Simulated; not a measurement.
# IrRb2F6, r2SCAN: a self-consistent calculation at fixed positions

Program: an electronic-structure code (development build), plane waves with its own PAW datasets. The cell matches entry 2216659 of the Crystallography Open Database, at 1.038 times its volume per atom.

## Input

Lengths are in Å, energies in eV and positions fractional. Keys for the starting density, mixing and convergence are left out.

```yaml
crystal:
  lattice:
    - [3.023484, 5.236828, 0.0]
    - [-3.023484, 5.236828, 0.0]
    - [0.0, 0.0, 4.854242]
  atoms:
    - { symbol: Ir, position: [0.0, 0.0, 0.5] }
    - { symbol: Rb, position: [0.6667, 0.6666, 0.20338] }
    - { symbol: Rb, position: [0.3333, 0.3334, 0.79662] }
    - { symbol: F, position: [0.15652, 0.15648, 0.2798] }
    - { symbol: F, position: [0.687, 0.15652, 0.2798] }
    - { symbol: F, position: [0.15648, 0.687, 0.2798] }
    - { symbol: F, position: [0.313, 0.84352, 0.7202] }
    - { symbol: F, position: [0.84352, 0.84348, 0.7202] }
    - { symbol: F, position: [0.84348, 0.313, 0.7202] }
kpoints:
  mp_grid: { grid: [4, 4, 4], shift: [0.0, 0.0, 0.5] }
magnetization:
  spin_polarized: false
scf:
  occupations: { method: fermi_dirac }
  lower_state_search: "off"
hamiltonian:
  pseudopotentials: { kind: paw }
  xc: r2scan
basis:
  ecutwfc: 500
```

## Result

- Free energy: -23367.6091 eV per cell, -2596.4010 eV per atom (its zero depends on the PAW datasets)
- Energy extrapolated to zero smearing: -23367.4793 eV per cell
- Valence electrons: 77
- k-points at the start of the run: 20
- Spin: not polarised

Electrons near each atom are the smooth valence density's integral over a sphere (radii in Å: Ir 1.40, Rb 1.40, F 0.96). The spheres may overlap, only waves up to 11 Å⁻¹ are summed, and the values aren't ionic charges.

| Atom | Electrons |
|---|---|
| Ir 1 | 16.39 |
| Rb 2 | 7.44 |
| Rb 3 | 7.44 |
| F 4 | 6.73 |
| F 5 | 6.73 |
| F 6 | 6.73 |
| F 7 | 6.73 |
| F 8 | 6.73 |
| F 9 | 6.73 |

Long-wave Fourier components of the smooth valence density, as its integral over the cell times exp(-iG·r), in electrons:

| h k l | d, Å | Re | Im |
|---|---|---|---|
| 1 0 0 | 5.237 | 16.5 | 0.00 |
| 1 1 0 | 5.237 | 16.5 | 0.00 |
| 0 1 0 | 5.237 | 16.5 | 0.00 |
| 0 0 1 | 4.854 | -16.8 | 0.00 |
| 1 0 1 | 3.560 | -14.4 | 0.00 |
| 1 0 -1 | 3.560 | -13.8 | 0.00 |
| 1 1 1 | 3.560 | -13.8 | 0.00 |
| 1 1 -1 | 3.560 | -14.4 | 0.00 |
| 0 1 1 | 3.560 | -14.4 | 0.00 |
| 0 1 -1 | 3.560 | -13.8 | 0.00 |
| 2 1 0 | 3.023 | 7.56 | 0.01 |
| 1 -1 0 | 3.023 | 7.56 | -0.01 |
| 1 2 0 | 3.023 | 7.56 | -0.01 |
| 2 0 0 | 2.618 | -9.87 | 0.00 |

This state isn't known to be the ground state.
